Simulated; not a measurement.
# Cd6Y2P6, r2SCAN: a self-consistent calculation at fixed positions

Program: an electronic-structure code (development build), plane waves with its own PAW datasets. The cell is a known structure type with other elements put in, then strained and with its atoms displaced. It was generated, and needn't be a real material.

## Input

Lengths are in Å, energies in eV and positions fractional. Keys for the starting density, mixing and convergence are left out.

```yaml
crystal:
  lattice:
    - [4.12328, -0.029317, 0.001572]
    - [-2.08703, 3.581292, -0.073388]
    - [0.007702, -0.410753, 20.233984]
  atoms:
    - { symbol: Cd, position: [0.347139, 0.673935, 0.128798] }
    - { symbol: Cd, position: [0.648555, 0.327364, 0.628675] }
    - { symbol: Cd, position: [0.326363, 0.66284, 0.373021] }
    - { symbol: Cd, position: [0.648271, 0.343698, 0.871898] }
    - { symbol: "Y", position: [0.012313, 0.017766, 0.003968] }
    - { symbol: "Y", position: [0.019986, 0.001593, 0.499932] }
    - { symbol: P, position: [0.309505, 0.653848, 0.580588] }
    - { symbol: P, position: [0.663435, 0.342796, 0.077393] }
    - { symbol: P, position: [0.325403, 0.678503, 0.921943] }
    - { symbol: P, position: [0.648617, 0.334768, 0.421767] }
    - { symbol: Cd, position: [0.335314, 0.674782, 0.74967] }
    - { symbol: Cd, position: [0.672032, 0.353547, 0.246411] }
    - { symbol: P, position: [0.324152, 0.668126, 0.251879] }
    - { symbol: P, position: [0.663941, 0.32627, 0.748802] }
kpoints:
  mp_grid: { grid: [5, 5, 1], shift: [0.0, 0.5, 0.0] }
magnetization:
  spin_polarized: false
scf:
  occupations: { method: fermi_dirac }
  lower_state_search: "off"
hamiltonian:
  pseudopotentials: { kind: paw }
  xc: r2scan
basis:
  ecutwfc: 500
```

## Result

- Free energy: -61891.2781 eV per cell, -4420.8056 eV per atom (its zero depends on the PAW datasets)
- Energy extrapolated to zero smearing: -61891.2761 eV per cell
- Valence electrons: 172
- k-points at the start of the run: 13
- Spin: not polarised

Electrons near each atom are the smooth valence density's integral over a sphere (radii in Å: Cd 1.40, Y 1.40, P 1.39). The spheres may overlap, only waves up to 11 Å⁻¹ are summed, and the values aren't ionic charges.

| Atom | Electrons |
|---|---|
| Cd 1 | 18.87 |
| Cd 2 | 18.91 |
| Cd 3 | 18.89 |
| Cd 4 | 18.86 |
| Y 5 | 8.84 |
| Y 6 | 8.83 |
| P 7 | 4.69 |
| P 8 | 4.72 |
| P 9 | 4.66 |
| P 10 | 4.70 |
| Cd 11 | 19.05 |
| Cd 12 | 19.05 |
| P 13 | 4.99 |
| P 14 | 5.00 |

Long-wave Fourier components of the smooth valence density, as its integral over the cell times exp(-iG·r), in electrons:

| h k l | d, Å | Re | Im |
|---|---|---|---|
| 0 0 1 | 20.221 | 0.24 | -0.09 |
| 0 0 2 | 10.111 | -20.3 | -1.41 |
| 0 0 3 | 6.740 | -0.92 | -0.94 |
| 0 0 4 | 5.055 | -16.2 | 1.93 |
| 0 0 5 | 4.044 | 1.94 | -1.31 |
| 1 -1 0 | 3.591 | -35.8 | -3.56 |
| 0 1 0 | 3.564 | -40.9 | 1.05 |
| 1 -1 1 | 3.549 | 13.7 | 0.34 |
| 1 0 0 | 3.547 | -42.6 | -2.94 |
| 0 1 -1 | 3.535 | -12.5 | -1.64 |
| 1 -1 -1 | 3.523 | -11.1 | 0.32 |
| 1 0 -1 | 3.506 | 8.53 | 3.92 |
| 0 1 1 | 3.486 | 11.9 | 1.76 |
| 1 0 1 | 3.482 | -11.0 | -0.63 |

This state isn't known to be the ground state.
